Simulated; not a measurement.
# Ir2Co4O8, a composed functional: a self-consistent calculation at fixed positions

Program: an electronic-structure code (development build), plane waves with its own PAW datasets. The cell is a known structure type with other elements put in, at an estimated volume. It was generated, and needn't be a real material.

## Input

Lengths are in Å, energies in eV and positions fractional. Keys for the starting density, mixing and convergence are left out.

```yaml
crystal:
  lattice:
    - [-7.72263159, 0.0, 0.0]
    - [0.0, 0.0, 4.62919693]
    - [0.0, 4.21558165, 2.31459796]
  atoms:
    - { symbol: Ir, position: [0.75, 0.9704, 0.0598] }
    - { symbol: Ir, position: [0.25, 0.0302, 0.9402] }
    - { symbol: Co, position: [0.9459, 0.361, 0.3434] }
    - { symbol: Co, position: [0.0541, 0.7044, 0.6566] }
    - { symbol: Co, position: [0.5541, 0.361, 0.3434] }
    - { symbol: Co, position: [0.4459, 0.7044, 0.6566] }
    - { symbol: O, position: [0.9436, 0.9969, 0.3816] }
    - { symbol: O, position: [0.0564, 0.3785, 0.6184] }
    - { symbol: O, position: [0.5564, 0.9969, 0.3816] }
    - { symbol: O, position: [0.4436, 0.3785, 0.6184] }
    - { symbol: O, position: [0.0, 0.6412, 0.0] }
    - { symbol: O, position: [0.5, 0.6412, 0.0] }
    - { symbol: O, position: [0.75, 0.4678, 0.3698] }
    - { symbol: O, position: [0.25, 0.8376, 0.6302] }
kpoints:
  mp_grid: { grid: [3, 5, 4], shift: [0.0, 0.5, 0.0] }
magnetization:
  spin_polarized: false
scf:
  occupations: { method: fermi_dirac }
  lower_state_search: "off"
hamiltonian:
  pseudopotentials: { kind: paw }
  xc: { exchange: r2scan, correlation: pbe }
basis:
  ecutwfc: 500
```

## Result

- Free energy: -48939.6302 eV per cell, -3495.6879 eV per atom (its zero depends on the PAW datasets)
- Energy extrapolated to zero smearing: -48939.4555 eV per cell
- Valence electrons: 150
- k-points at the start of the run: 22
- Spin: not polarised

Electrons near each atom are the smooth valence density's integral over a sphere (radii in Å: Ir 1.40, Co 1.39, O 0.95). The spheres may overlap, only waves up to 11 Å⁻¹ are summed, and the values aren't ionic charges.

| Atom | Electrons |
|---|---|
| Ir 1 | 15.71 |
| Ir 2 | 15.71 |
| Co 3 | 20.79 |
| Co 4 | 20.79 |
| Co 5 | 20.79 |
| Co 6 | 20.79 |
| O 7 | 6.05 |
| O 8 | 6.05 |
| O 9 | 6.05 |
| O 10 | 6.05 |
| O 11 | 6.08 |
| O 12 | 6.08 |
| O 13 | 6.06 |
| O 14 | 6.06 |

Long-wave Fourier components of the smooth valence density, as its integral over the cell times exp(-iG·r), in electrons:

| h k l | d, Å | Re | Im |
|---|---|---|---|
| 0 0 1 | 4.216 | -19.8 | 0.00 |
| 0 1 0 | 4.058 | -7.47 | 9.73 |
| 0 1 1 | 4.058 | -7.48 | 9.73 |
| 2 0 0 | 3.861 | 34.0 | 0.00 |
| 1 0 1 | 3.700 | 35.6 | 0.00 |
| 1 0 -1 | 3.700 | -35.6 | 0.00 |
| 1 1 0 | 3.592 | 13.9 | -4.67 |
| 1 1 1 | 3.592 | -13.9 | 4.67 |
| 1 -1 0 | 3.592 | -13.9 | -4.67 |
| 1 -1 -1 | 3.592 | 13.9 | 4.67 |
| 2 0 1 | 2.847 | -33.6 | 0.00 |
| 2 0 -1 | 2.847 | -33.6 | 0.00 |
| 2 1 0 | 2.797 | -37.2 | 3.07 |
| 2 1 1 | 2.797 | -37.2 | 3.07 |

This state isn't known to be the ground state.
